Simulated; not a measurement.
# NdB6, r2SCAN: a self-consistent calculation at fixed positions

Program: an electronic-structure code (development build), plane waves with its own PAW datasets. The cell matches entry 2311004 of the Crystallography Open Database, at 1.026 times its volume per atom.

## Input

Lengths are in Å, energies in eV and positions fractional. Keys for the starting density, mixing and convergence are left out.

```yaml
crystal:
  lattice:
    - [4.16373561, 0.0, 0.0]
    - [0.0, 4.16373561, 0.0]
    - [0.0, 0.0, 4.16373561]
  atoms:
    - { symbol: Nd, position: [0.0, 0.0, 0.0], spin: 3.0 }
    - { symbol: B, position: [0.207, 0.5, 0.5], spin: 0.0 }
    - { symbol: B, position: [0.5, 0.207, 0.5], spin: 0.0 }
    - { symbol: B, position: [0.793, 0.5, 0.5], spin: 0.0 }
    - { symbol: B, position: [0.5, 0.793, 0.5], spin: 0.0 }
    - { symbol: B, position: [0.5, 0.5, 0.207], spin: 0.0 }
    - { symbol: B, position: [0.5, 0.5, 0.793], spin: 0.0 }
kpoints:
  mp_grid: { grid: [4, 4, 4], shift: [0.5, 0.5, 0.5] }
magnetization:
  spin_polarized: true
scf:
  occupations: { method: fermi_dirac }
hamiltonian:
  pseudopotentials: { kind: paw }
  xc: r2scan
basis:
  ecutwfc: 500
```

## Result

- Free energy: -8288.7582 eV per cell, -1184.1083 eV per atom (its zero depends on the PAW datasets)
- Energy extrapolated to zero smearing: -8288.7141 eV per cell
- Valence electrons: 32
- k-points at the start of the run: 32 (the crystal's symmetry wasn't imposed)
- Spin: collinear
- Total spin moment of the cell: about 3.4 μB

Electrons near each atom are the smooth valence density's integral over a sphere (radii in Å: Nd 1.40, B 1.15). The spheres may overlap, only waves up to 11 Å⁻¹ are summed, and the values aren't ionic charges. The spin moments are the program's own, from other spheres that don't overlap.

| Atom | Electrons | Spin moment, μB |
|---|---|---|
| Nd 1 | 11.48 | 3.35 |
| B 2 | 3.64 | -0.01 |
| B 3 | 3.64 | -0.01 |
| B 4 | 3.64 | -0.01 |
| B 5 | 3.64 | -0.01 |
| B 6 | 3.64 | -0.01 |
| B 7 | 3.64 | -0.01 |

Long-wave Fourier components of the smooth valence density, as its integral over the cell times exp(-iG·r), in electrons:

| h k l | d, Å | Re | Im |
|---|---|---|---|
| 0 0 1 | 4.164 | 1.94 | 0.00 |
| 0 1 0 | 4.164 | 1.94 | 0.00 |
| 1 0 0 | 4.164 | 1.94 | 0.00 |
| 0 1 1 | 2.944 | 7.71 | 0.00 |
| 0 1 -1 | 2.944 | 7.71 | 0.00 |
| 1 0 1 | 2.944 | 7.71 | 0.00 |
| 1 0 -1 | 2.944 | 7.71 | 0.00 |
| 1 1 0 | 2.944 | 7.71 | 0.00 |
| 1 -1 0 | 2.944 | 7.71 | 0.00 |
| 1 1 1 | 2.404 | 6.35 | 0.00 |
| 1 1 -1 | 2.404 | 6.35 | 0.00 |
| 1 -1 1 | 2.404 | 6.35 | 0.00 |
| 1 -1 -1 | 2.404 | 6.35 | 0.00 |
| 0 0 2 | 2.082 | 4.98 | 0.00 |

This state isn't known to be the ground state. An open f shell has many self-consistent states, and a run often ends in a higher one.
